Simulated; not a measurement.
# SbRh2, PBE: a self-consistent calculation at fixed positions

Program: an electronic-structure code (development build), plane waves with its own PAW datasets. The cell is a known structure type with other elements put in, then strained and with its atoms displaced. It was generated, and needn't be a real material.

## Input

Lengths are in Å, energies in eV and positions fractional. Keys for the starting density, mixing and convergence are left out.

```yaml
crystal:
  lattice:
    - [0.016156, 2.980868, 2.928617]
    - [2.97268, -0.009836, 2.954609]
    - [2.983266, 3.017446, -0.020422]
  atoms:
    - { symbol: Sb, position: [0.000819, 0.962187, 0.01668] }
    - { symbol: Rh, position: [0.248258, 0.260086, 0.240008] }
    - { symbol: Rh, position: [0.743975, 0.754237, 0.767677] }
kpoints:
  mp_grid: { grid: [5, 5, 5], shift: [0.5, 0.0, 0.5] }
magnetization:
  spin_polarized: false
scf:
  occupations: { method: fermi_dirac }
  lower_state_search: "off"
hamiltonian:
  pseudopotentials: { kind: paw }
  xc: pbe
basis:
  ecutwfc: 420
```

## Result

- Free energy: -19290.8279 eV per cell, -6430.2760 eV per atom (its zero depends on the PAW datasets)
- Energy extrapolated to zero smearing: -19290.8061 eV per cell
- Valence electrons: 49
- k-points at the start of the run: 63
- Spin: not polarised

Electrons near each atom are the smooth valence density's integral over a sphere (radii in Å: Sb 1.40, Rh 1.40). The spheres may overlap, only waves up to 11 Å⁻¹ are summed, and the values aren't ionic charges.

| Atom | Electrons |
|---|---|
| Sb 1 | 13.67 |
| Rh 2 | 16.46 |
| Rh 3 | 16.45 |

Long-wave Fourier components of the smooth valence density, as its integral over the cell times exp(-iG·r), in electrons:

| h k l | d, Å | Re | Im |
|---|---|---|---|
| 0 0 1 | 3.461 | 11.9 | -1.08 |
| 0 1 0 | 3.445 | 9.07 | 2.32 |
| 1 1 1 | 3.430 | 8.36 | 1.30 |
| 1 0 0 | 3.405 | 9.39 | -0.06 |
| 1 0 1 | 3.004 | -12.6 | -0.99 |
| 0 1 1 | 2.970 | -12.4 | 2.66 |
| 1 1 0 | 2.952 | -12.6 | 2.49 |
| 0 1 -1 | 2.122 | 20.4 | 1.80 |
| 1 1 2 | 2.121 | 20.7 | -0.85 |
| 1 -1 0 | 2.102 | 20.4 | -0.49 |
| 1 2 1 | 2.096 | 20.0 | 0.92 |
| 1 0 -1 | 2.091 | 20.4 | 1.31 |
| 2 1 1 | 2.089 | 20.4 | 0.46 |
| 1 0 2 | 1.819 | 3.18 | -1.07 |

This state isn't known to be the ground state.
